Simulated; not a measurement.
# Ca4S4Se2La2, r2SCAN: a self-consistent calculation at fixed positions

Program: an electronic-structure code (development build), plane waves with its own PAW datasets. The cell is a stack of two films. It was generated, and needn't be a real material.

## Input

Lengths are in Å, energies in eV and positions fractional. Keys for the starting density, mixing and convergence are left out.

```yaml
crystal:
  lattice:
    - [4.27066, -0.012203, 0.044995]
    - [2.145898, -3.655723, 0.03724]
    - [0.221859, -0.083935, 21.380514]
  atoms:
    - { symbol: Ca, position: [0.762385, 0.078942, 0.114794] }
    - { symbol: Ca, position: [0.130346, 0.400589, 0.26616] }
    - { symbol: Ca, position: [0.465877, 0.749706, 0.41273] }
    - { symbol: Ca, position: [0.790199, 0.038992, 0.561492] }
    - { symbol: S, position: [0.123313, 0.413481, 0.031036] }
    - { symbol: S, position: [0.443654, 0.757675, 0.1877] }
    - { symbol: S, position: [0.810456, 0.100332, 0.337299] }
    - { symbol: S, position: [0.090791, 0.413704, 0.488305] }
    - { symbol: Se, position: [0.668648, 0.607446, 0.657707] }
    - { symbol: Se, position: [0.019313, 0.942004, 0.831581] }
    - { symbol: La, position: [0.313317, 0.231877, 0.74448] }
    - { symbol: La, position: [0.658529, 0.553464, 0.93041] }
kpoints:
  mp_grid: { grid: [5, 5, 1], shift: [0.5, 0.5, 0.0] }
magnetization:
  spin_polarized: false
scf:
  occupations: { method: cold, width: 0.0811 }
  lower_state_search: "off"
hamiltonian:
  pseudopotentials: { kind: paw }
  xc: r2scan
basis:
  ecutwfc: 500
```

## Result

- Free energy: -34422.0444 eV per cell, -2868.5037 eV per atom (its zero depends on the PAW datasets)
- Energy extrapolated to zero smearing: -34422.0457 eV per cell
- Valence electrons: 118
- k-points at the start of the run: 13
- Spin: not polarised

Electrons near each atom are the smooth valence density's integral over a sphere (radii in Å: Ca 1.40, S 1.32, Se 1.40, La 1.40). The spheres may overlap, only waves up to 11 Å⁻¹ are summed, and the values aren't ionic charges.

| Atom | Electrons |
|---|---|
| Ca 1 | 8.33 |
| Ca 2 | 8.38 |
| Ca 3 | 8.37 |
| Ca 4 | 8.36 |
| S 5 | 5.31 |
| S 6 | 5.37 |
| S 7 | 5.39 |
| S 8 | 5.37 |
| Se 9 | 15.15 |
| Se 10 | 15.14 |
| La 11 | 8.19 |
| La 12 | 8.13 |

Long-wave Fourier components of the smooth valence density, as its integral over the cell times exp(-iG·r), in electrons:

| h k l | d, Å | Re | Im |
|---|---|---|---|
| 0 0 1 | 21.377 | -3.57 | 12.6 |
| 0 0 2 | 10.688 | -10.6 | 0.11 |
| 0 0 3 | 7.125 | -2.42 | -0.34 |
| 0 0 4 | 5.344 | -9.51 | -1.34 |
| 0 0 5 | 4.275 | -0.73 | -11.2 |
| 1 1 0 | 3.695 | 4.66 | -7.50 |
| 1 0 0 | 3.677 | 5.06 | 13.1 |
| 1 1 1 | 3.654 | 12.7 | 11.7 |
| 0 1 0 | 3.650 | 1.10 | 4.34 |
| 1 0 1 | 3.632 | 0.94 | -1.75 |
| 1 1 -1 | 3.627 | 0.19 | 0.01 |
| 1 0 -1 | 3.615 | 15.1 | -7.28 |
| 0 1 1 | 3.602 | -2.49 | -1.32 |
| 0 1 -1 | 3.593 | 10.6 | -6.23 |

This state isn't known to be the ground state.
